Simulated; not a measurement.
# La3Re8, a composed functional: a self-consistent calculation at fixed positions

Program: an electronic-structure code (development build), plane waves with its own PAW datasets. The cell is a crystal's, with a point defect. It was generated, and needn't be a real material.

## Input

Lengths are in Å, energies in eV and positions fractional. Keys for the starting density, mixing and convergence are left out.

```yaml
crystal:
  lattice:
    - [3.128121, 5.450784, 0.050469]
    - [-3.086874, 5.426969, 0.103899]
    - [-0.086405, 0.144131, 9.967267]
  atoms:
    - { symbol: La, position: [0.316236, 0.346816, 0.056019] }
    - { symbol: La, position: [0.325366, 0.348852, 0.425076] }
    - { symbol: La, position: [0.684815, 0.645853, 0.93182] }
    - { symbol: Re, position: [0.972746, 0.051977, 0.984321] }
    - { symbol: Re, position: [0.012131, 0.974718, 0.497234] }
    - { symbol: Re, position: [0.80051, 0.848453, 0.260975] }
    - { symbol: Re, position: [0.151397, 0.673741, 0.755114] }
    - { symbol: Re, position: [0.346026, 0.817348, 0.263169] }
    - { symbol: Re, position: [0.187182, 0.170552, 0.748145] }
    - { symbol: Re, position: [0.813043, 0.353018, 0.255842] }
    - { symbol: Re, position: [0.672214, 0.178106, 0.754097] }
kpoints:
  mp_grid: { grid: [4, 4, 2], shift: [0.5, 0.0, 0.5] }
magnetization:
  spin_polarized: false
scf:
  occupations: { method: cold, width: 0.201 }
  lower_state_search: "off"
hamiltonian:
  pseudopotentials: { kind: paw }
  xc: { exchange: r2scan, correlation: pbe }
basis:
  ecutwfc: 500
```

## Result

- Free energy: -105799.5916 eV per cell, -9618.1447 eV per atom (its zero depends on the PAW datasets)
- Energy extrapolated to zero smearing: -105799.6039 eV per cell
- Valence electrons: 153
- k-points at the start of the run: 16
- Spin: not polarised

Electrons near each atom are the smooth valence density's integral over a sphere (radii in Å: La 1.40, Re 1.40). The spheres may overlap, only waves up to 11 Å⁻¹ are summed, and the values aren't ionic charges.

| Atom | Electrons |
|---|---|
| La 1 | 8.07 |
| La 2 | 8.04 |
| La 3 | 8.07 |
| Re 4 | 13.10 |
| Re 5 | 13.03 |
| Re 6 | 13.04 |
| Re 7 | 13.07 |
| Re 8 | 13.08 |
| Re 9 | 13.04 |
| Re 10 | 13.06 |
| Re 11 | 13.07 |

Long-wave Fourier components of the smooth valence density, as its integral over the cell times exp(-iG·r), in electrons:

| h k l | d, Å | Re | Im |
|---|---|---|---|
| 0 0 1 | 9.963 | 7.30 | -2.53 |
| 1 1 0 | 5.437 | 23.6 | 5.70 |
| 1 0 0 | 5.414 | 22.4 | -3.07 |
| 0 1 0 | 5.377 | 20.5 | -7.78 |
| 0 0 2 | 4.981 | -32.9 | 14.9 |
| 1 1 1 | 4.831 | -17.3 | -4.87 |
| 0 1 1 | 4.791 | 9.53 | 1.03 |
| 1 0 -1 | 4.759 | -16.5 | 1.39 |
| 1 0 1 | 4.755 | 12.0 | 14.2 |
| 1 1 -1 | 4.716 | 10.2 | -8.81 |
| 0 1 -1 | 4.675 | -19.6 | -5.16 |
| 1 1 2 | 3.727 | 8.53 | 3.63 |
| 0 1 2 | 3.709 | 0.37 | -4.69 |
| 1 0 -2 | 3.667 | 12.7 | -4.14 |

This state isn't known to be the ground state.
